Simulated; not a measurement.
# Mn2V2As2, PBE with spin-orbit coupling: a self-consistent calculation at fixed positions

Program: an electronic-structure code (development build), plane waves with its own PAW datasets. The cell is strained, with displaced atoms. It was generated, and needn't be a real material.

## Input

Lengths are in Å, energies in eV and positions fractional. Keys for the starting density, mixing and convergence are left out.

```yaml
crystal:
  lattice:
    - [3.733515, -0.013803, 0.007868]
    - [-0.013803, 3.801669, -0.014167]
    - [0.013704, -0.024676, 6.500648]
  atoms:
    - { symbol: Mn, position: [0.98975, 0.487665, 0.347673], spin: 4.5, spin_axis: [0.00211, -0.0038, 0.99999] }
    - { symbol: Mn, position: [0.4956, 0.002601, 0.646395], spin: -4.5, spin_axis: [0.00211, -0.0038, 0.99999] }
    - { symbol: V, position: [0.015243, 0.996007, 0.006113], spin: 2, spin_axis: [0.00211, -0.0038, 0.99999] }
    - { symbol: V, position: [0.516627, 0.502045, 0.998561], spin: -2, spin_axis: [0.00211, -0.0038, 0.99999] }
    - { symbol: As, position: [0.983436, 0.492119, 0.734409] }
    - { symbol: As, position: [0.48741, 0.012307, 0.280072] }
kpoints:
  mp_grid: { grid: [5, 5, 3], shift: [0.0, 0.5, 0.0] }
magnetization:
  noncollinear: true
  spin_orbit: true
scf:
  occupations: { method: fermi_dirac }
hamiltonian:
  pseudopotentials: { kind: paw_fr }
  xc: pbe
basis:
  ecutwfc: 420
```

## Result

- Free energy: -23337.1004 eV per cell, -3889.5167 eV per atom (its zero depends on the PAW datasets)
- Energy extrapolated to zero smearing: -23337.0375 eV per cell
- Valence electrons: 86
- k-points at the start of the run: 75
- Spin: spinor wavefunctions
- Total spin moment of the cell: about (0.0, 0.0, -0.1) μB

Electrons near each atom are the smooth valence density's integral over a sphere (radii in Å: Mn 1.40, V 1.40, As 1.40). The spheres may overlap, only waves up to 11 Å⁻¹ are summed, and the values aren't ionic charges. The spin moments are the program's own, under a smooth weight round each atom that overlaps its neighbours', so an atom can show some of a neighbour's spin and they needn't add up to the total.

| Atom | Electrons | Spin moment (x, y, z), μB |
|---|---|---|
| Mn 1 | 14.27 | 0.00, -0.01, 3.16 |
| Mn 2 | 14.28 | 0.00, 0.01, -3.17 |
| V 3 | 12.37 | 0.00, 0.00, 0.01 |
| V 4 | 12.39 | 0.00, 0.00, -0.03 |
| As 5 | 14.42 | 0.00, 0.00, -0.01 |
| As 6 | 14.44 | 0.00, 0.00, 0.01 |

Long-wave Fourier components of the smooth valence density, as its integral over the cell times exp(-iG·r), in electrons:

| h k l | d, Å | Re | Im |
|---|---|---|---|
| 0 0 1 | 6.500 | 3.29 | -0.47 |
| 0 1 0 | 3.801 | 0.01 | -2.20 |
| 1 0 0 | 3.733 | -0.04 | 0.80 |
| 0 1 -1 | 3.292 | -0.49 | 4.96 |
| 0 1 1 | 3.271 | -2.15 | -2.64 |
| 0 0 2 | 3.250 | -9.07 | 1.08 |
| 1 0 1 | 3.243 | 0.16 | 2.76 |
| 1 0 -1 | 3.232 | 2.43 | -2.93 |
| 1 -1 0 | 2.674 | -22.6 | -3.89 |
| 1 1 0 | 2.654 | -22.4 | -4.35 |
| 1 -1 1 | 2.480 | 26.9 | -1.26 |
| 0 1 -2 | 2.480 | 0.40 | 14.6 |
| 1 -1 -1 | 2.465 | 27.7 | -0.85 |
| 0 1 2 | 2.461 | 1.78 | -11.3 |

This state isn't known to be the ground state.
